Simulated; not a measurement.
# PdMn3N, PBE +U: a self-consistent calculation at fixed positions

Program: an electronic-structure code (development build), plane waves with its own PAW datasets. The cell is disordered. It was generated, and needn't be a real material.

## Input

Lengths are in Å, energies in eV and positions fractional. Keys for the starting density, mixing and convergence are left out.

```yaml
crystal:
  lattice:
    - [3.787055, -0.908888, -0.356082]
    - [-0.733756, 4.72628, 0.431047]
    - [-0.410876, 0.301198, 3.852003]
  atoms:
    - { symbol: Pd, position: [0.004635, 0.351905, 0.506241] }
    - { symbol: Mn, position: [0.285384, 0.68855, 0.988007] }
    - { symbol: Mn, position: [0.963229, 0.009015, 0.082185] }
    - { symbol: Mn, position: [0.589962, 0.34281, 0.916171] }
    - { symbol: "N", position: [0.467085, 0.990585, 0.392503] }
kpoints:
  mp_grid: { grid: [5, 4, 5], shift: [0.0, 0.0, 0.0] }
magnetization:
  spin_polarized: false
scf:
  occupations: { method: fermi_dirac, width: 0.017 }
hamiltonian:
  pseudopotentials: { kind: paw }
  xc: pbe
  hubbard:
    projectors: all-electron-ortho-atomic
    sites: [{ species: Mn, l: d, u_eff: 4.65 }]
basis:
  ecutwfc: 420
```

## Result

- Free energy: -19034.5217 eV per cell, -3806.9043 eV per atom (its zero depends on the PAW datasets)
- Energy extrapolated to zero smearing: -19034.5210 eV per cell
- Valence electrons: 68
- k-points at the start of the run: 51
- Spin: not polarised

Electrons near each atom are the smooth valence density's integral over a sphere (radii in Å: Pd 1.40, Mn 1.40, N 1.02). The spheres may overlap, only waves up to 11 Å⁻¹ are summed, and the values aren't ionic charges.

| Atom | Electrons |
|---|---|
| Pd 1 | 17.68 |
| Mn 2 | 14.71 |
| Mn 3 | 14.71 |
| Mn 4 | 14.72 |
| N 5 | 4.63 |

Eigenvalues of the Hubbard occupation matrices (for one spin):

- Mn 2 3d: 0.13 0.17 0.82 0.86 0.94
- Mn 3 3d: 0.13 0.17 0.77 0.89 0.93
- Mn 4 3d: 0.09 0.17 0.86 0.89 0.91

Long-wave Fourier components of the smooth valence density, as its integral over the cell times exp(-iG·r), in electrons:

| h k l | d, Å | Re | Im |
|---|---|---|---|
| 0 1 0 | 4.405 | -3.71 | -11.0 |
| 0 0 1 | 3.775 | 15.5 | -0.86 |
| 1 0 0 | 3.566 | 8.41 | -3.65 |
| 1 -1 0 | 3.445 | -9.21 | 8.35 |
| 0 1 1 | 3.038 | 8.38 | 0.08 |
| 1 -1 -1 | 2.911 | 3.84 | -5.76 |
| 1 0 -1 | 2.820 | -8.39 | 4.50 |
| 0 1 -1 | 2.721 | 0.51 | 19.8 |
| 1 0 1 | 2.412 | -9.31 | -8.25 |
| 1 1 0 | 2.383 | 17.0 | -1.54 |
| 1 -1 1 | 2.289 | 11.8 | -10.6 |
| 1 -2 0 | 2.276 | 16.9 | 3.69 |
| 0 2 0 | 2.202 | -1.09 | 9.28 |
| 1 -2 -1 | 2.165 | 24.6 | 17.3 |

This state isn't known to be the ground state.
